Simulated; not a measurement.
# Br8Pa2, r2SCAN: a self-consistent calculation at fixed positions

Program: an electronic-structure code (development build), plane waves with its own PAW datasets. The cell matches entry 1527192 of the Crystallography Open Database, at 1.026 times its volume per atom.

## Input

Lengths are in Å, energies in eV and positions fractional. Keys for the starting density, mixing and convergence are left out.

```yaml
crystal:
  lattice:
    - [-4.4501018, 4.4501018, 4.01285812]
    - [4.4501018, -4.4501018, 4.01285812]
    - [4.4501018, 4.4501018, -4.01285812]
  atoms:
    - { symbol: Br, position: [0.361, 0.804, 0.557] }
    - { symbol: Br, position: [0.804, 0.747, 0.443] }
    - { symbol: Br, position: [0.747, 0.804, 0.943] }
    - { symbol: Br, position: [0.804, 0.361, 0.057] }
    - { symbol: Br, position: [0.639, 0.196, 0.443] }
    - { symbol: Br, position: [0.196, 0.639, 0.943] }
    - { symbol: Br, position: [0.253, 0.196, 0.057] }
    - { symbol: Br, position: [0.196, 0.253, 0.557] }
    - { symbol: Pa, position: [0.125, 0.875, 0.25] }
    - { symbol: Pa, position: [0.875, 0.125, 0.75] }
kpoints:
  mp_grid: { grid: [3, 3, 3], shift: [0.5, 0.5, 0.5] }
magnetization:
  spin_polarized: false
scf:
  occupations: { method: fermi_dirac, width: 0.0126 }
  lower_state_search: "off"
hamiltonian:
  pseudopotentials: { kind: paw }
  xc: r2scan
basis:
  ecutwfc: 500
```

## Result

- Free energy: -49673.8678 eV per cell, -4967.3868 eV per atom (its zero depends on the PAW datasets)
- Energy extrapolated to zero smearing: -49673.8619 eV per cell
- Valence electrons: 82
- k-points at the start of the run: 6
- Spin: not polarised

Electrons near each atom are the smooth valence density's integral over a sphere (radii in Å: Br 1.40, Pa 1.40). The spheres may overlap, only waves up to 11 Å⁻¹ are summed, and the values aren't ionic charges.

| Atom | Electrons |
|---|---|
| Br 1 | 6.15 |
| Br 2 | 6.15 |
| Br 3 | 6.15 |
| Br 4 | 6.15 |
| Br 5 | 6.15 |
| Br 6 | 6.15 |
| Br 7 | 6.15 |
| Br 8 | 6.15 |
| Pa 9 | 9.59 |
| Pa 10 | 9.59 |

Long-wave Fourier components of the smooth valence density, as its integral over the cell times exp(-iG·r), in electrons:

| h k l | d, Å | Re | Im |
|---|---|---|---|
| 0 1 0 | 5.960 | 13.5 | 0.00 |
| 0 1 -1 | 5.960 | -13.5 | 0.00 |
| 1 0 0 | 5.960 | 13.5 | 0.00 |
| 1 0 -1 | 5.960 | 13.5 | 0.00 |
| 1 -1 1 | 4.450 | -19.7 | 0.00 |
| 1 -1 -1 | 4.450 | 19.7 | 0.00 |
| 2 -1 0 | 3.566 | 0.18 | 0.00 |
| 0 1 1 | 3.566 | -0.18 | 0.00 |
| 0 1 -2 | 3.566 | 0.18 | 0.00 |
| 1 0 1 | 3.566 | 0.18 | 0.00 |
| 1 0 -2 | 3.566 | 0.18 | 0.00 |
| 1 -2 0 | 3.566 | 0.18 | 0.00 |
| 1 -2 1 | 3.566 | 0.18 | 0.00 |
| 2 -1 -1 | 3.566 | -0.18 | 0.00 |

This state isn't known to be the ground state.
